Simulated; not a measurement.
# Y2Si2O7, r2SCAN: a self-consistent calculation at fixed positions

Program: an electronic-structure code (development build), plane waves with its own PAW datasets. The cell is a slab in vacuum. It was generated, and needn't be a real material.

## Input

Lengths are in Å, energies in eV and positions fractional. Keys for the starting density, mixing and convergence are left out.

```yaml
crystal:
  lattice:
    - [7.232254, 0.0, 0.0]
    - [-2.203168, 6.341635, 0.0]
    - [0.0, 0.0, 12.996381]
  atoms:
    - { symbol: "Y", position: [0.987617, 0.471508, 0.23965] }
    - { symbol: "Y", position: [0.444983, 0.363644, 0.17701] }
    - { symbol: Si, position: [0.971555, 0.931542, 0.174867] }
    - { symbol: Si, position: [0.495484, 0.865673, 0.232447] }
    - { symbol: O, position: [0.718776, 0.917037, 0.212858] }
    - { symbol: O, position: [0.368143, 0.327361, 0.004714] }
    - { symbol: O, position: [0.424843, 0.026982, 0.156671] }
    - { symbol: O, position: [0.096749, 0.20637, 0.208197] }
    - { symbol: O, position: [0.79592, 0.430361, 0.093805] }
    - { symbol: O, position: [0.333663, 0.615732, 0.197127] }
    - { symbol: O, position: [0.003017, 0.904084, 0.055238] }
kpoints:
  mp_grid: { grid: [3, 3, 1], shift: [0.0, 0.0, 0.0] }
magnetization:
  spin_polarized: false
scf:
  occupations: { method: fermi_dirac }
  lower_state_search: "off"
hamiltonian:
  pseudopotentials: { kind: paw }
  xc: r2scan
basis:
  ecutwfc: 500
```

## Result

- Free energy: -12975.2390 eV per cell, -1179.5672 eV per atom (its zero depends on the PAW datasets)
- Energy extrapolated to zero smearing: -12975.0487 eV per cell
- Valence electrons: 72
- k-points at the start of the run: 5
- Spin: not polarised

Electrons near each atom are the smooth valence density's integral over a sphere (radii in Å: Y 1.40, Si 1.40, O 0.95). The spheres may overlap, only waves up to 11 Å⁻¹ are summed, and the values aren't ionic charges.

| Atom | Electrons |
|---|---|
| Y 1 | 8.75 |
| Y 2 | 8.89 |
| Si 3 | 4.79 |
| Si 4 | 5.71 |
| O 5 | 5.87 |
| O 6 | 5.27 |
| O 7 | 5.71 |
| O 8 | 5.72 |
| O 9 | 5.39 |
| O 10 | 5.77 |
| O 11 | 5.61 |

Long-wave Fourier components of the smooth valence density, as its integral over the cell times exp(-iG·r), in electrons:

| h k l | d, Å | Re | Im |
|---|---|---|---|
| 0 0 1 | 12.996 | 32.6 | -53.7 |
| 1 0 0 | 6.832 | -0.37 | -6.14 |
| 0 0 2 | 6.498 | -22.9 | -34.9 |
| 0 1 0 | 6.342 | -4.91 | -8.95 |
| 1 0 1 | 6.047 | -5.27 | -3.54 |
| 1 0 -1 | 6.047 | 1.47 | -3.01 |
| 0 1 1 | 5.699 | -5.56 | -2.76 |
| 0 1 -1 | 5.699 | 3.22 | -9.89 |
| 1 -1 0 | 5.667 | 6.57 | 0.00 |
| 1 -1 1 | 5.194 | 14.3 | -7.33 |
| 1 -1 -1 | 5.194 | 2.54 | -8.21 |
| 1 0 2 | 4.708 | -1.45 | 4.60 |
| 1 0 -2 | 4.708 | 1.25 | -1.56 |
| 0 1 2 | 4.539 | -1.79 | -1.03 |

This state isn't known to be the ground state.
